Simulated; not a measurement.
# F8Dy4, PBE: a self-consistent calculation at fixed positions

Program: an electronic-structure code (development build), plane waves with its own PAW datasets. The cell is a known structure type with other elements put in, then strained and with its atoms displaced. It was generated, and needn't be a real material.

## Input

Lengths are in Å, energies in eV and positions fractional. Keys for the starting density, mixing and convergence are left out.

```yaml
crystal:
  lattice:
    - [7.470881, -0.128133, -0.123167]
    - [-0.107552, 6.192205, 0.132769]
    - [-0.061618, 0.079131, 3.70166]
  atoms:
    - { symbol: F, position: [0.827845, 0.011203, 0.232173] }
    - { symbol: F, position: [0.187733, 0.95796, 0.709469] }
    - { symbol: F, position: [0.333777, 0.46722, 0.753988] }
    - { symbol: F, position: [0.670428, 0.49721, 0.265656] }
    - { symbol: F, position: [0.425978, 0.151361, 0.212973] }
    - { symbol: F, position: [0.574809, 0.826148, 0.776312] }
    - { symbol: F, position: [0.917063, 0.369323, 0.743636] }
    - { symbol: F, position: [0.071084, 0.62792, 0.259766] }
    - { symbol: Dy, position: [0.117357, 0.242521, 0.260964] }
    - { symbol: Dy, position: [0.89809, 0.784211, 0.789433] }
    - { symbol: Dy, position: [0.610359, 0.273648, 0.729696] }
    - { symbol: Dy, position: [0.396141, 0.763825, 0.277962] }
kpoints:
  mp_grid: { grid: [3, 3, 5], shift: [0.5, 0.5, 0.0] }
magnetization:
  spin_polarized: false
scf:
  occupations: { method: fermi_dirac }
  lower_state_search: "off"
hamiltonian:
  pseudopotentials: { kind: paw }
  xc: pbe
basis:
  ecutwfc: 420
```

## Result

- Free energy: -48895.1127 eV per cell, -4074.5927 eV per atom (its zero depends on the PAW datasets)
- Energy extrapolated to zero smearing: -48893.5208 eV per cell
- Valence electrons: 136
- k-points at the start of the run: 23
- Spin: not polarised

Electrons near each atom are the smooth valence density's integral over a sphere (radii in Å: F 0.96, Dy 1.40). The spheres may overlap, only waves up to 11 Å⁻¹ are summed, and the values aren't ionic charges.

| Atom | Electrons |
|---|---|
| F 1 | 6.71 |
| F 2 | 6.70 |
| F 3 | 6.70 |
| F 4 | 6.72 |
| F 5 | 6.74 |
| F 6 | 6.74 |
| F 7 | 6.72 |
| F 8 | 6.73 |
| Dy 9 | 17.93 |
| Dy 10 | 17.98 |
| Dy 11 | 18.00 |
| Dy 12 | 17.96 |

Long-wave Fourier components of the smooth valence density, as its integral over the cell times exp(-iG·r), in electrons:

| h k l | d, Å | Re | Im |
|---|---|---|---|
| 1 0 0 | 7.465 | -1.36 | -0.50 |
| 0 1 0 | 6.185 | 1.08 | -0.06 |
| 1 -1 0 | 4.843 | 1.83 | -2.76 |
| 1 1 0 | 4.686 | 1.91 | -0.65 |
| 2 0 0 | 3.732 | 12.2 | 0.61 |
| 0 0 1 | 3.698 | -1.33 | -0.35 |
| 1 0 -1 | 3.357 | 26.9 | 4.34 |
| 1 0 1 | 3.272 | -21.3 | 3.96 |
| 2 -1 0 | 3.244 | 33.8 | 2.23 |
| 0 1 1 | 3.234 | 0.22 | 0.96 |
| 2 1 0 | 3.149 | -35.7 | 10.1 |
| 0 1 -1 | 3.117 | 3.70 | 4.40 |
| 0 2 0 | 3.093 | -34.9 | 14.1 |
| 1 -1 -1 | 3.018 | -20.2 | -3.25 |

This state isn't known to be the ground state.
